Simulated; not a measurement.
# NaN2Br2, BLYP: a self-consistent calculation at fixed positions

Program: an electronic-structure code (development build), plane waves with its own PAW datasets. The cell is a known structure type with other elements put in, at an estimated volume. It was generated, and needn't be a real material.

## Input

Lengths are in Å, energies in eV and positions fractional. Keys for the starting density, mixing and convergence are left out.

```yaml
crystal:
  lattice:
    - [4.228138, 4.228138, 0.0]
    - [4.228138, -4.228138, 0.0]
    - [0.0, 0.0, -4.084728]
  atoms:
    - { symbol: Na, position: [0.0, 0.0, 0.0] }
    - { symbol: "N", position: [0.25, 0.75, 0.0] }
    - { symbol: "N", position: [0.75, 0.25, 0.0] }
    - { symbol: Br, position: [0.233, 0.233, 0.5] }
    - { symbol: Br, position: [0.767, 0.767, 0.5] }
kpoints:
  mp_grid: { grid: [3, 3, 5], shift: [0.5, 0.5, 0.0] }
magnetization:
  spin_polarized: false
scf:
  occupations: { method: fermi_dirac, width: 0.0875 }
  lower_state_search: "off"
hamiltonian:
  pseudopotentials: { kind: paw }
  xc: blyp
basis:
  ecutwfc: 420
```

## Result

- Free energy: -7837.8745 eV per cell, -1567.5749 eV per atom (its zero depends on the PAW datasets)
- Energy extrapolated to zero smearing: -7837.6467 eV per cell
- Valence electrons: 33
- k-points at the start of the run: 12
- Spin: not polarised

Electrons near each atom are the smooth valence density's integral over a sphere (radii in Å: Na 1.40, N 1.02, Br 1.40). The spheres may overlap, only waves up to 11 Å⁻¹ are summed, and the values aren't ionic charges.

| Atom | Electrons |
|---|---|
| Na 1 | 8.64 |
| N 2 | 4.07 |
| N 3 | 4.07 |
| Br 4 | 5.80 |
| Br 5 | 5.80 |

Long-wave Fourier components of the smooth valence density, as its integral over the cell times exp(-iG·r), in electrons:

| h k l | d, Å | Re | Im |
|---|---|---|---|
| 0 1 0 | 5.979 | 9.21 | 0.00 |
| 1 0 0 | 5.979 | 9.21 | 0.00 |
| 1 1 0 | 4.228 | 6.79 | 0.00 |
| 1 -1 0 | 4.228 | 8.42 | 0.00 |
| 0 0 1 | 4.085 | 6.65 | 0.00 |
| 0 1 1 | 3.373 | 6.21 | 0.00 |
| 0 1 -1 | 3.373 | 6.21 | 0.00 |
| 1 0 1 | 3.373 | 6.21 | 0.00 |
| 1 0 -1 | 3.373 | 6.21 | 0.00 |
| 0 2 0 | 2.990 | -5.02 | 0.00 |
| 2 0 0 | 2.990 | -5.02 | 0.00 |
| 1 1 1 | 2.938 | 18.1 | 0.00 |
| 1 1 -1 | 2.938 | 18.1 | 0.00 |
| 1 -1 1 | 2.938 | -4.94 | 0.00 |

This state isn't known to be the ground state.
